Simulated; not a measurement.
# Cs2Yb2Zn2Se6, PBE: a self-consistent calculation at fixed positions

Program: an electronic-structure code (development build), plane waves with its own PAW datasets. The cell is a known structure type with other elements put in, at an estimated volume. It was generated, and needn't be a real material.

## Input

Lengths are in Å, energies in eV and positions fractional. Keys for the starting density, mixing and convergence are left out.

```yaml
crystal:
  lattice:
    - [4.123703, 0.0, 0.0]
    - [2.061852, -7.797977, 0.0]
    - [0.0, 0.0, -10.890854]
  atoms:
    - { symbol: Cs, position: [0.74062, 0.51876, 0.75] }
    - { symbol: Cs, position: [0.25938, 0.48124, 0.25] }
    - { symbol: Yb, position: [0.0, 0.0, 0.0], spin: 1.0 }
    - { symbol: Yb, position: [0.0, 0.0, 0.5], spin: -1.0 }
    - { symbol: Zn, position: [0.4595, 0.081, 0.75] }
    - { symbol: Zn, position: [0.5405, 0.919, 0.25] }
    - { symbol: Se, position: [0.38022, 0.23956, 0.93982] }
    - { symbol: Se, position: [0.61978, 0.76044, 0.43982] }
    - { symbol: Se, position: [0.61978, 0.76044, 0.06018] }
    - { symbol: Se, position: [0.38022, 0.23956, 0.56018] }
    - { symbol: Se, position: [0.05448, 0.89104, 0.75] }
    - { symbol: Se, position: [0.94552, 0.10896, 0.25] }
kpoints:
  mp_grid: { grid: [5, 3, 2], shift: [0.5, 0.5, 0.5] }
magnetization:
  spin_polarized: true
scf:
  occupations: { method: fermi_dirac, width: 0.0133 }
hamiltonian:
  pseudopotentials: { kind: paw }
  xc: pbe
basis:
  ecutwfc: 420
```

## Result

- Free energy: -78399.0890 eV per cell, -6533.2574 eV per atom (its zero depends on the PAW datasets)
- Energy extrapolated to zero smearing: -78399.0853 eV per cell
- Valence electrons: 186
- k-points at the start of the run: 15
- Spin: collinear
- Total spin moment of the cell: about 0.0 μB

Electrons near each atom are the smooth valence density's integral over a sphere (radii in Å: Cs 1.40, Yb 1.40, Zn 1.40, Se 1.40). The spheres may overlap, only waves up to 11 Å⁻¹ are summed, and the values aren't ionic charges. The spin moments are the program's own, from other spheres that don't overlap.

| Atom | Electrons | Spin moment, μB |
|---|---|---|
| Cs 1 | 6.68 | 0.00 |
| Cs 2 | 6.68 | 0.00 |
| Yb 3 | 21.96 | 0.49 |
| Yb 4 | 21.96 | -0.49 |
| Zn 5 | 11.39 | 0.00 |
| Zn 6 | 11.39 | 0.00 |
| Se 7 | 15.08 | 0.07 |
| Se 8 | 15.08 | -0.07 |
| Se 9 | 15.08 | 0.07 |
| Se 10 | 15.08 | -0.07 |
| Se 11 | 15.11 | 0.00 |
| Se 12 | 15.11 | 0.00 |

Long-wave Fourier components of the smooth valence density, as its integral over the cell times exp(-iG·r), in electrons:

| h k l | d, Å | Re | Im |
|---|---|---|---|
| 0 1 0 | 7.798 | 76.7 | 0.00 |
| 0 1 1 | 6.340 | 12.1 | 0.00 |
| 0 1 -1 | 6.340 | -12.1 | 0.00 |
| 0 0 2 | 5.445 | 21.2 | 0.00 |
| 0 1 2 | 4.465 | 14.2 | 0.00 |
| 0 1 -2 | 4.465 | 14.2 | 0.00 |
| 1 0 0 | 3.987 | 5.33 | 0.00 |
| 1 1 0 | 3.987 | 5.33 | 0.00 |
| 0 2 0 | 3.899 | 11.0 | 0.00 |
| 1 0 1 | 3.744 | 16.9 | 0.00 |
| 1 0 -1 | 3.744 | -16.9 | 0.00 |
| 1 1 1 | 3.744 | -16.9 | 0.00 |
| 1 1 -1 | 3.744 | 16.9 | 0.00 |
| 0 2 1 | 3.671 | -3.97 | 0.00 |

This state isn't known to be the ground state.
